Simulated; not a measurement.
# K2ReO2Cl4, PBE: a self-consistent calculation at fixed positions

Program: an electronic-structure code (development build), plane waves with its own PAW datasets. The cell is a known structure type with other elements put in, then strained and with its atoms displaced. It was generated, and needn't be a real material.

## Input

Lengths are in Å, energies in eV and positions fractional. Keys for the starting density, mixing and convergence are left out.

```yaml
crystal:
  lattice:
    - [-3.498967, 3.501505, 4.357538]
    - [3.426655, -3.487197, 4.288346]
    - [3.509113, 3.497342, -4.346108]
  atoms:
    - { symbol: K, position: [0.749012, 0.302027, 0.502282] }
    - { symbol: K, position: [0.240589, 0.761906, 0.491413] }
    - { symbol: Re, position: [0.970107, 0.975859, 0.941085] }
    - { symbol: O, position: [0.205916, 0.200918, 0.034404] }
    - { symbol: O, position: [0.81741, 0.846397, 0.029165] }
    - { symbol: Cl, position: [0.261006, 0.217249, 0.435084] }
    - { symbol: Cl, position: [0.231313, 0.763477, 0.987781] }
    - { symbol: Cl, position: [0.784484, 0.792431, 0.531157] }
    - { symbol: Cl, position: [0.765239, 0.225211, 0.976445] }
kpoints:
  mp_grid: { grid: [4, 4, 4], shift: [0.5, 0.0, 0.0] }
magnetization:
  spin_polarized: false
scf:
  occupations: { method: fermi_dirac }
  lower_state_search: "off"
hamiltonian:
  pseudopotentials: { kind: paw }
  xc: pbe
basis:
  ecutwfc: 420
```

## Result

- Free energy: -19401.7221 eV per cell, -2155.7469 eV per atom (its zero depends on the PAW datasets)
- Energy extrapolated to zero smearing: -19401.6626 eV per cell
- Valence electrons: 73
- k-points at the start of the run: 32
- Spin: not polarised

Electrons near each atom are the smooth valence density's integral over a sphere (radii in Å: K 1.40, Re 1.40, O 0.95, Cl 1.28). The spheres may overlap, only waves up to 11 Å⁻¹ are summed, and the values aren't ionic charges.

| Atom | Electrons |
|---|---|
| K 1 | 7.82 |
| K 2 | 7.81 |
| Re 3 | 15.81 |
| O 4 | 5.87 |
| O 5 | 5.83 |
| Cl 6 | 6.31 |
| Cl 7 | 6.31 |
| Cl 8 | 6.58 |
| Cl 9 | 6.37 |

Long-wave Fourier components of the smooth valence density, as its integral over the cell times exp(-iG·r), in electrons:

| h k l | d, Å | Re | Im |
|---|---|---|---|
| 1 0 -1 | 5.454 | 20.0 | -2.34 |
| 1 0 0 | 5.449 | 18.0 | 1.66 |
| 0 1 -1 | 5.431 | 19.7 | -2.59 |
| 0 1 0 | 5.366 | 18.9 | 1.25 |
| 0 0 1 | 4.934 | 8.15 | 1.88 |
| 1 -1 0 | 4.919 | 9.07 | -2.92 |
| 1 1 -1 | 4.322 | 10.7 | -1.19 |
| 1 -1 1 | 3.499 | 12.4 | 4.72 |
| 1 -1 -1 | 3.467 | 13.6 | 4.78 |
| 2 0 -1 | 3.270 | 12.0 | -2.11 |
| 1 1 -2 | 3.267 | 13.1 | -5.41 |
| 1 1 0 | 3.236 | 12.7 | 4.26 |
| 0 2 -1 | 3.224 | 12.5 | -5.25 |
| 0 1 -2 | 2.946 | 7.89 | -2.81 |

This state isn't known to be the ground state.
